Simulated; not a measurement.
# Se6Cu, a composed functional: a self-consistent calculation at fixed positions

Program: an electronic-structure code (development build), plane waves with its own PAW datasets. The cell is a crystal's, with a point defect. It was generated, and needn't be a real material.

## Input

Lengths are in Å, energies in eV and positions fractional. Keys for the starting density, mixing and convergence are left out.

```yaml
crystal:
  lattice:
    - [5.961883, 3.480074, 1.617668]
    - [-5.918579, 3.368179, 1.698421]
    - [-0.075252, -6.783716, 1.516777]
  atoms:
    - { symbol: Se, position: [0.195962, 0.088084, 0.833625] }
    - { symbol: Se, position: [0.923712, 0.287032, 0.154079] }
    - { symbol: Se, position: [0.128586, 0.911555, 0.262835] }
    - { symbol: Se, position: [0.691375, 0.811977, 0.032632] }
    - { symbol: Se, position: [0.035681, 0.70187, 0.847739] }
    - { symbol: Se, position: [0.854523, 0.059231, 0.76227] }
    - { symbol: Cu, position: [0.516355, 0.520174, 0.539049] }
kpoints:
  mp_grid: { grid: [4, 4, 4], shift: [0.5, 0.5, 0.0] }
magnetization:
  spin_polarized: false
scf:
  occupations: { method: fermi_dirac }
  lower_state_search: "off"
hamiltonian:
  pseudopotentials: { kind: paw }
  xc:
    exchange: { pbe: { weight: 1.0, kappa: 0.476, mu: 0.1772 } }
    correlation: { pbe: { weight: 1.0, beta: 0.045 } }
basis:
  ecutwfc: 420
```

## Result

- Free energy: -39297.7103 eV per cell, -5613.9586 eV per atom (its zero depends on the PAW datasets)
- Energy extrapolated to zero smearing: -39297.6452 eV per cell
- Valence electrons: 115
- k-points at the start of the run: 32
- Spin: not polarised

Electrons near each atom are the smooth valence density's integral over a sphere (radii in Å: Se 1.40, Cu 1.40). The spheres may overlap, only waves up to 11 Å⁻¹ are summed, and the values aren't ionic charges.

| Atom | Electrons |
|---|---|
| Se 1 | 15.11 |
| Se 2 | 15.06 |
| Se 3 | 15.05 |
| Se 4 | 14.98 |
| Se 5 | 15.08 |
| Se 6 | 15.38 |
| Cu 7 | 18.32 |

Long-wave Fourier components of the smooth valence density, as its integral over the cell times exp(-iG·r), in electrons:

| h k l | d, Å | Re | Im |
|---|---|---|---|
| 1 0 -1 | 5.952 | 28.9 | 7.38 |
| 1 -1 0 | 5.939 | 29.5 | -0.48 |
| 0 1 -1 | 5.855 | 25.2 | 0.44 |
| 0 1 0 | 4.408 | 15.9 | 9.25 |
| 1 0 0 | 4.381 | 24.4 | 5.68 |
| 0 0 1 | 4.321 | 18.0 | 12.5 |
| 1 1 -1 | 3.557 | -9.40 | -0.63 |
| 1 -1 -1 | 3.529 | -10.7 | -7.63 |
| 1 -1 1 | 3.461 | -8.92 | 17.1 |
| 2 -1 -1 | 3.451 | -10.1 | 0.06 |
| 1 1 -2 | 3.401 | -4.17 | 4.68 |
| 1 -2 1 | 3.394 | -13.5 | 4.44 |
| 2 0 -1 | 3.056 | -12.1 | -2.01 |
| 1 -2 0 | 3.050 | -12.2 | -8.25 |

This state isn't known to be the ground state.
